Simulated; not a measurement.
# AgHg2TiF4K2Cu, r2SCAN: a self-consistent calculation at fixed positions

Program: an electronic-structure code (development build), plane waves with its own PAW datasets. The cell is a stack of two films. It was generated, and needn't be a real material.

## Input

Lengths are in Å, energies in eV and positions fractional. Keys for the starting density, mixing and convergence are left out.

```yaml
crystal:
  lattice:
    - [4.045825, 0.004281, -0.006207]
    - [-0.004328, -4.083063, -5.6e-05]
    - [-0.016628, 0.000148, 10.840825]
  atoms:
    - { symbol: Ag, position: [0.828075, 0.499679, 0.291081] }
    - { symbol: Hg, position: [0.290475, 0.990994, 0.276982] }
    - { symbol: Hg, position: [0.328395, 0.545609, 0.101564] }
    - { symbol: Ti, position: [0.82454, 0.021173, 0.101655] }
    - { symbol: F, position: [0.698949, 0.49213, 0.670125] }
    - { symbol: F, position: [0.148586, 0.956712, 0.664759] }
    - { symbol: K, position: [0.668145, 0.970831, 0.837066] }
    - { symbol: K, position: [0.661392, 0.956454, 0.503341] }
    - { symbol: Cu, position: [0.166594, 0.486179, 0.670806] }
    - { symbol: F, position: [0.169199, 0.508461, 0.4905] }
    - { symbol: F, position: [0.16414, 0.461832, 0.839617] }
kpoints:
  mp_grid: { grid: [5, 5, 2], shift: [0.0, 0.0, 0.0] }
magnetization:
  spin_polarized: false
scf:
  occupations: { method: gaussian, width: 0.2081 }
  lower_state_search: "off"
hamiltonian:
  pseudopotentials: { kind: paw }
  xc: r2scan
basis:
  ecutwfc: 500
```

## Result

- Free energy: -50720.8880 eV per cell, -4610.9898 eV per atom (its zero depends on the PAW datasets)
- Energy extrapolated to zero smearing: -50720.8165 eV per cell
- Valence electrons: 136
- k-points at the start of the run: 26
- Spin: not polarised

Electrons near each atom are the smooth valence density's integral over a sphere (radii in Å: Ag 1.40, Hg 1.40, Ti 1.40, F 0.96, K 1.40, Cu 1.40). The spheres may overlap, only waves up to 11 Å⁻¹ are summed, and the values aren't ionic charges.

| Atom | Electrons |
|---|---|
| Ag 1 | 18.17 |
| Hg 2 | 18.84 |
| Hg 3 | 18.82 |
| Ti 4 | 10.70 |
| F 5 | 6.76 |
| F 6 | 6.76 |
| K 7 | 7.85 |
| K 8 | 7.91 |
| Cu 9 | 19.26 |
| F 10 | 6.72 |
| F 11 | 6.74 |

Long-wave Fourier components of the smooth valence density, as its integral over the cell times exp(-iG·r), in electrons:

| h k l | d, Å | Re | Im |
|---|---|---|---|
| 0 0 1 | 10.841 | -6.29 | -13.8 |
| 0 0 2 | 5.420 | -31.2 | -25.1 |
| 0 1 0 | 4.083 | -22.0 | 5.68 |
| 1 0 0 | 4.046 | 9.53 | -20.1 |
| 0 1 -1 | 3.821 | 1.17 | 10.8 |
| 0 1 1 | 3.821 | 7.04 | -10.5 |
| 1 0 -1 | 3.794 | -13.9 | -6.05 |
| 1 0 1 | 3.787 | -2.10 | 8.16 |
| 0 0 3 | 3.614 | 13.0 | 0.42 |
| 0 1 -2 | 3.261 | 2.61 | -11.8 |
| 0 1 2 | 3.261 | 8.26 | 16.2 |
| 1 0 -2 | 3.247 | 7.23 | 8.49 |
| 1 0 2 | 3.237 | -23.4 | 3.85 |
| 1 -1 0 | 2.877 | -14.7 | 17.6 |

This state isn't known to be the ground state.
